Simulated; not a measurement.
# Rb2Be2Ag2Se6, r2SCAN: a self-consistent calculation at fixed positions

Program: an electronic-structure code (development build), plane waves with its own PAW datasets. The cell is a known structure type with other elements put in, at an estimated volume. It was generated, and needn't be a real material.

## Input

Lengths are in Å, energies in eV and positions fractional. Keys for the starting density, mixing and convergence are left out.

```yaml
crystal:
  lattice:
    - [4.094798, 0.0, 0.0]
    - [2.047399, -7.262182, 0.0]
    - [0.0, 0.0, -10.528091]
  atoms:
    - { symbol: Rb, position: [0.74604, 0.50792, 0.75] }
    - { symbol: Rb, position: [0.25396, 0.49208, 0.25] }
    - { symbol: Be, position: [0.0, 0.0, 0.0] }
    - { symbol: Be, position: [0.0, 0.0, 0.5] }
    - { symbol: Ag, position: [0.45827, 0.08346, 0.75] }
    - { symbol: Ag, position: [0.54173, 0.91654, 0.25] }
    - { symbol: Se, position: [0.06557, 0.86886, 0.75] }
    - { symbol: Se, position: [0.93443, 0.13114, 0.25] }
    - { symbol: Se, position: [0.37264, 0.25472, 0.95863] }
    - { symbol: Se, position: [0.62736, 0.74528, 0.45863] }
    - { symbol: Se, position: [0.62736, 0.74528, 0.04137] }
    - { symbol: Se, position: [0.37264, 0.25472, 0.54137] }
kpoints:
  mp_grid: { grid: [5, 3, 2], shift: [0.5, 0.0, 0.5] }
magnetization:
  spin_polarized: false
scf:
  occupations: { method: cold, width: 0.0354 }
  lower_state_search: "off"
hamiltonian:
  pseudopotentials: { kind: paw }
  xc: r2scan
basis:
  ecutwfc: 500
```

## Result

- Free energy: -54821.2771 eV per cell, -4568.4398 eV per atom (its zero depends on the PAW datasets)
- Energy extrapolated to zero smearing: -54821.2754 eV per cell
- Valence electrons: 156
- k-points at the start of the run: 8
- Spin: not polarised

Electrons near each atom are the smooth valence density's integral over a sphere (radii in Å: Rb 1.40, Be 1.31, Ag 1.40, Se 1.40). The spheres may overlap, only waves up to 11 Å⁻¹ are summed, and the values aren't ionic charges.

| Atom | Electrons |
|---|---|
| Rb 1 | 7.49 |
| Rb 2 | 7.49 |
| Be 3 | 1.05 |
| Be 4 | 1.05 |
| Ag 5 | 18.15 |
| Ag 6 | 18.15 |
| Se 7 | 14.96 |
| Se 8 | 14.96 |
| Se 9 | 14.91 |
| Se 10 | 14.91 |
| Se 11 | 14.91 |
| Se 12 | 14.91 |

Long-wave Fourier components of the smooth valence density, as its integral over the cell times exp(-iG·r), in electrons:

| h k l | d, Å | Re | Im |
|---|---|---|---|
| 0 1 0 | 7.262 | 36.5 | 0.00 |
| 0 1 1 | 5.978 | 9.95 | 0.00 |
| 0 1 -1 | 5.978 | -9.95 | 0.00 |
| 0 0 2 | 5.264 | -23.1 | 0.00 |
| 0 1 2 | 4.262 | -32.0 | 0.00 |
| 0 1 -2 | 4.262 | -32.0 | 0.00 |
| 1 0 0 | 3.941 | -39.3 | 0.00 |
| 1 1 0 | 3.941 | -39.3 | 0.00 |
| 1 0 1 | 3.691 | 15.9 | 0.00 |
| 1 0 -1 | 3.691 | -15.9 | 0.00 |
| 1 1 1 | 3.691 | -15.9 | 0.00 |
| 1 1 -1 | 3.691 | 15.9 | 0.00 |
| 0 2 0 | 3.631 | -24.9 | 0.00 |
| 0 2 1 | 3.433 | 0.55 | 0.00 |

This state isn't known to be the ground state.
